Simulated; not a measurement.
# Ce2Ni4, a composed functional: a self-consistent calculation at fixed positions

Program: an electronic-structure code (development build), plane waves with its own PAW datasets. The cell matches entry 1524647 of the Crystallography Open Database, at 0.970 times its volume per atom.

## Input

Lengths are in Å, energies in eV and positions fractional. Keys for the starting density, mixing and convergence are left out.

```yaml
crystal:
  lattice:
    - [0.0, 3.57590409, 3.57590409]
    - [3.57590409, 0.0, 3.57590409]
    - [3.57590409, 3.57590409, 0.0]
  atoms:
    - { symbol: Ce, position: [0.0, 0.0, 0.0], spin: 1.0 }
    - { symbol: Ce, position: [0.25, 0.25, 0.25], spin: 1.0 }
    - { symbol: Ni, position: [0.625, 0.625, 0.625], spin: 2.0 }
    - { symbol: Ni, position: [0.125, 0.625, 0.625], spin: 2.0 }
    - { symbol: Ni, position: [0.625, 0.625, 0.125], spin: 2.0 }
    - { symbol: Ni, position: [0.625, 0.125, 0.625], spin: 2.0 }
kpoints:
  mp_grid: { grid: [3, 3, 3], shift: [0, 0, 0] }
magnetization:
  spin_polarized: true
scf:
  occupations: { method: fermi_dirac }
hamiltonian:
  pseudopotentials: { kind: paw }
  xc: { exchange: pbesol, correlation: pbesol, exx: { coeff: 0.077 } }
basis:
  ecutwfc: 420
```

## Result

The hybrid ran on the mesh above. Its free energy and density were then corrected to a 4×4×4 mesh, by adding the change that a PBEsol run showed between the two meshes.

- Free energy: -36217.7948 eV per cell, -6036.2991 eV per atom (its zero depends on the PAW datasets)
- Valence electrons: 96
- k-points at the start of the run: 4
- Spin: collinear
- Total spin moment of the cell: about 0.5 μB

Electrons near each atom are the smooth valence density's integral over a sphere (radii in Å: Ce 1.40, Ni 1.38). The spheres may overlap, only waves up to 11 Å⁻¹ are summed, and the values aren't ionic charges. The spin moments are the program's own, from other spheres that don't overlap.

| Atom | Electrons | Spin moment, μB |
|---|---|---|
| Ce 1 | 9.54 | 0.20 |
| Ce 2 | 9.54 | 0.20 |
| Ni 3 | 17.87 | 0.01 |
| Ni 4 | 17.87 | 0.01 |
| Ni 5 | 17.87 | 0.01 |
| Ni 6 | 17.87 | 0.01 |

Long-wave Fourier components of the smooth valence density, as its integral over the cell times exp(-iG·r), in electrons:

| h k l | d, Å | Re | Im |
|---|---|---|---|
| 0 1 0 | 4.129 | -14.8 | 14.8 |
| 1 0 0 | 4.129 | -14.8 | 14.8 |
| 1 1 1 | 4.129 | -14.8 | -14.8 |
| 0 0 1 | 4.129 | -14.8 | 14.8 |
| 1 1 2 | 2.529 | 6.28 | 0.00 |
| 1 2 1 | 2.529 | 6.28 | 0.00 |
| 1 -1 0 | 2.529 | 6.28 | 0.00 |
| 2 1 1 | 2.529 | 6.28 | 0.00 |
| 0 1 -1 | 2.529 | 6.28 | 0.00 |
| 1 0 -1 | 2.529 | 6.28 | 0.00 |
| 0 2 1 | 2.156 | 17.7 | 17.7 |
| 1 2 2 | 2.156 | 17.7 | -17.7 |
| 1 -1 1 | 2.156 | 17.7 | -17.7 |
| 1 -1 -1 | 2.156 | 17.7 | 17.7 |

This state isn't known to be the ground state. An open f shell has many self-consistent states, and a run often ends in a higher one.
